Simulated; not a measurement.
# F6FeNb, r2SCAN +U: a self-consistent calculation at fixed positions

Program: an electronic-structure code (development build), plane waves with its own PAW datasets. The cell is strained, with displaced atoms. It was generated, and needn't be a real material.

## Input

Lengths are in Å, energies in eV and positions fractional. Keys for the starting density, mixing and convergence are left out.

```yaml
crystal:
  lattice:
    - [2.725964, 4.7771, 0.059429]
    - [-2.743064, 4.786973, 0.031866]
    - [0.029794, -3.14195, 4.692292]
  atoms:
    - { symbol: F, position: [0.350435, 0.171724, 0.261538] }
    - { symbol: F, position: [0.719195, 0.352512, 0.251569] }
    - { symbol: F, position: [0.169727, 0.728038, 0.242145] }
    - { symbol: F, position: [0.644835, 0.824778, 0.726474] }
    - { symbol: F, position: [0.264181, 0.639069, 0.754838] }
    - { symbol: F, position: [0.830339, 0.263793, 0.727558] }
    - { symbol: Fe, position: [0.978795, 0.999432, 0.972403] }
    - { symbol: Nb, position: [0.493728, 0.510113, 0.500856] }
kpoints:
  mp_grid: { grid: [4, 4, 4], shift: [0.0, 0.5, 0.0] }
magnetization:
  spin_polarized: true
scf:
  occupations: { method: cold, width: 0.2167 }
hamiltonian:
  pseudopotentials: { kind: paw }
  xc: r2scan
  hubbard:
    projectors: all-electron-ortho-atomic
    sites:
      - { species: Fe, l: d, u_eff: 6.62 }
      - { species: Nb, l: d, u_eff: 0.62 }
basis:
  ecutwfc: 500
```

## Result

- Free energy: -13912.4597 eV per cell, -1739.0575 eV per atom (its zero depends on the PAW datasets)
- Energy extrapolated to zero smearing: -13912.4597 eV per cell
- Valence electrons: 71
- k-points at the start of the run: 32
- Spin: collinear
- Total spin moment of the cell: about 3.0 μB

Electrons near each atom are the smooth valence density's integral over a sphere (radii in Å: F 0.96, Fe 1.40, Nb 1.40). The spheres may overlap, only waves up to 11 Å⁻¹ are summed, and the values aren't ionic charges. The spin moments are the program's own, from other spheres that don't overlap.

| Atom | Electrons | Spin moment, μB |
|---|---|---|
| F 1 | 6.75 | 0.00 |
| F 2 | 6.80 | -0.02 |
| F 3 | 6.78 | 0.00 |
| F 4 | 6.80 | 0.00 |
| F 5 | 6.79 | 0.00 |
| F 6 | 6.79 | 0.00 |
| Fe 7 | 14.95 | 3.53 |
| Nb 8 | 11.99 | -0.46 |

Long-wave Fourier components of the smooth valence density, as its integral over the cell times exp(-iG·r), in electrons:

| h k l | d, Å | Re | Im |
|---|---|---|---|
| 0 0 1 | 4.722 | 1.97 | 2.19 |
| 1 0 0 | 4.520 | 0.69 | 1.13 |
| 0 1 0 | 4.509 | 0.75 | 0.42 |
| 1 1 -1 | 4.504 | 2.10 | 0.86 |
| 1 1 0 | 3.999 | 29.4 | 2.31 |
| 0 1 -1 | 3.946 | 28.3 | -1.57 |
| 1 0 -1 | 3.906 | 29.6 | -2.29 |
| 1 0 1 | 2.862 | 10.1 | 2.55 |
| 0 1 1 | 2.841 | 9.17 | 2.25 |
| 1 1 -2 | 2.820 | 10.4 | -2.64 |
| 1 2 -1 | 2.758 | 3.32 | -0.05 |
| 2 1 -1 | 2.749 | 3.27 | -0.61 |
| 1 -1 0 | 2.734 | 4.26 | 2.09 |
| 1 1 1 | 2.458 | 7.14 | 3.75 |

This state isn't known to be the ground state.
